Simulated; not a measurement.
# Se2Fe2, PBEsol +U: a self-consistent calculation at fixed positions

Program: an electronic-structure code (development build), plane waves with its own PAW datasets. The cell is strained, with displaced atoms. It was generated, and needn't be a real material.

## Input

Lengths are in Å, energies in eV and positions fractional. Keys for the starting density, mixing and convergence are left out.

```yaml
crystal:
  lattice:
    - [3.843466, 0.001984, -0.00132]
    - [0.001984, 3.839805, -0.001657]
    - [-0.001925, -0.002417, 5.593385]
  atoms:
    - { symbol: Se, position: [0.970126, 0.470769, 0.291998] }
    - { symbol: Se, position: [0.483288, 0.987498, 0.701502] }
    - { symbol: Fe, position: [0.008431, 0.033824, 0.953407], spin: 4, spin_axis: [1.0, 0.0, 0.0] }
    - { symbol: Fe, position: [0.44109, 0.506844, 0.986787], spin: 4, spin_axis: [-0.5, 0.86602, 0.0] }
kpoints:
  mp_grid: { grid: [5, 5, 3], shift: [0.5, 0.0, 0.0] }
magnetization:
  noncollinear: true
  spin_orbit: false
scf:
  occupations: { method: fermi_dirac, width: 0.065 }
hamiltonian:
  pseudopotentials: { kind: paw }
  xc: pbesol
  hubbard:
    projectors: all-electron-ortho-atomic
    sites: [{ species: Fe, l: d, u: 6.47, j: 0.93 }]
basis:
  ecutwfc: 420
```

## Result

- Free energy: -19741.4092 eV per cell, -4935.3523 eV per atom (its zero depends on the PAW datasets)
- Energy extrapolated to zero smearing: -19741.4066 eV per cell
- Valence electrons: 64
- k-points at the start of the run: 75
- Spin: spinor wavefunctions
- Total spin moment of the cell: about (0.0, 0.0, 0.0) μB

Electrons near each atom are the smooth valence density's integral over a sphere (radii in Å: Se 1.40, Fe 1.40). The spheres may overlap, only waves up to 11 Å⁻¹ are summed, and the values aren't ionic charges. The spin moments are the program's own, under a smooth weight round each atom that overlaps its neighbours', so an atom can show some of a neighbour's spin and they needn't add up to the total.

| Atom | Electrons | Spin moment (x, y, z), μB |
|---|---|---|
| Se 1 | 14.99 | 0.00, 0.00, 0.00 |
| Se 2 | 15.21 | 0.03, -0.01, 0.00 |
| Fe 3 | 15.48 | 2.72, -1.58, 0.00 |
| Fe 4 | 15.41 | -2.77, 1.60, 0.00 |

Eigenvalues of the Hubbard occupation matrices (spin and orbital together):

- Fe 3 3d: 0.06 0.07 0.10 0.31 0.97 0.97 0.98 0.99 0.99 0.99
- Fe 4 3d: 0.06 0.07 0.10 0.27 0.97 0.97 0.99 0.99 0.99 0.99

Long-wave Fourier components of the smooth valence density, as the integral over the cell of the density times exp(-iG·r), in electrons:

| h k l | d, Å | Re | Im |
|---|---|---|---|
| 0 0 1 | 5.593 | 19.8 | 5.07 |
| 1 0 0 | 3.844 | 0.70 | -4.30 |
| 0 1 0 | 3.840 | -0.07 | -3.44 |
| 1 0 -1 | 3.169 | -2.88 | 13.9 |
| 0 1 -1 | 3.167 | 0.97 | -25.3 |
| 1 0 1 | 3.167 | 4.50 | -23.9 |
| 0 1 1 | 3.164 | -3.32 | 22.1 |
| 0 0 2 | 2.797 | 2.28 | 7.13 |
| 1 1 0 | 2.718 | 0.92 | -4.92 |
| 1 -1 0 | 2.715 | -0.01 | 5.65 |
| 1 1 -1 | 2.446 | 24.7 | -1.09 |
| 1 1 1 | 2.443 | 22.4 | 5.23 |
| 1 -1 1 | 2.443 | 23.0 | 9.24 |
| 1 -1 -1 | 2.442 | 24.2 | 1.87 |

This state isn't known to be the ground state.
